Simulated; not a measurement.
# O3Cu2Hf, a composed functional: a self-consistent calculation at fixed positions

Program: an electronic-structure code (development build), plane waves with its own PAW datasets. The cell is a known structure type with other elements put in, then strained and with its atoms displaced. It was generated, and needn't be a real material.

## Input

Lengths are in Å, energies in eV and positions fractional. Keys for the starting density, mixing and convergence are left out.

```yaml
crystal:
  lattice:
    - [3.607506, 0.000499, -0.003976]
    - [1.803019, -5.306157, 0.002333]
    - [0.003532, 0.00261, -3.217079]
  atoms:
    - { symbol: O, position: [0.486718, 0.009686, 0.030322] }
    - { symbol: Cu, position: [0.34059, 0.341974, 0.982142], spin: 1.0 }
    - { symbol: Cu, position: [0.688433, 0.662431, 0.010682], spin: 1.0 }
    - { symbol: O, position: [0.180856, 0.654608, 0.997484] }
    - { symbol: O, position: [0.845478, 0.321896, 0.01379] }
    - { symbol: Hf, position: [0.99329, 0.009336, 0.50138] }
kpoints:
  mp_grid: { grid: [5, 4, 6], shift: [0, 0, 0] }
magnetization:
  spin_polarized: true
scf:
  occupations: { method: cold, width: 0.0127 }
hamiltonian:
  pseudopotentials: { kind: paw }
  xc:
    exchange: pbe
    correlation: pbe
    exx: { coeff: 0.328, omega: 0.218 }
basis:
  ecutwfc: 420
```

## Result

- Free energy: -30667.5492 eV per cell, -5111.2582 eV per atom (its zero depends on the PAW datasets)
- Energy extrapolated to zero smearing: -30667.5492 eV per cell
- Valence electrons: 82
- k-points at the start of the run: 62
- Spin: collinear
- Total spin moment of the cell: about -0.5 μB

Electrons near each atom are the smooth valence density's integral over a sphere (radii in Å: O 0.95, Cu 1.40, Hf 1.40). The spheres may overlap, only waves up to 11 Å⁻¹ are summed, and the values aren't ionic charges. The spin moments are the program's own, from other spheres that don't overlap.

| Atom | Electrons | Spin moment, μB |
|---|---|---|
| O 1 | 5.86 | -0.02 |
| Cu 2 | 21.02 | -0.55 |
| Cu 3 | 20.47 | 0.25 |
| O 4 | 5.99 | 0.00 |
| O 5 | 5.93 | -0.08 |
| Hf 6 | 23.77 | -0.02 |

Long-wave Fourier components of the smooth valence density, as its integral over the cell times exp(-iG·r), in electrons:

| h k l | d, Å | Re | Im |
|---|---|---|---|
| 0 1 0 | 5.306 | 3.75 | -1.72 |
| 1 0 0 | 3.416 | 4.57 | 1.35 |
| 1 1 0 | 3.415 | 3.32 | 1.09 |
| 0 0 1 | 3.217 | 25.7 | -0.40 |
| 0 1 -1 | 2.753 | -32.9 | 1.65 |
| 0 1 1 | 2.749 | -29.5 | -0.17 |
| 0 2 0 | 2.653 | 3.93 | -2.77 |
| 1 -1 0 | 2.526 | 30.1 | 0.16 |
| 1 2 0 | 2.526 | 30.0 | -4.71 |
| 1 0 1 | 2.345 | -23.6 | 0.19 |
| 1 1 1 | 2.344 | -29.3 | 1.96 |
| 1 1 -1 | 2.340 | -24.5 | 0.74 |
| 1 0 -1 | 2.339 | -28.1 | -0.23 |
| 0 2 -1 | 2.049 | -20.7 | 1.30 |

This state isn't known to be the ground state.
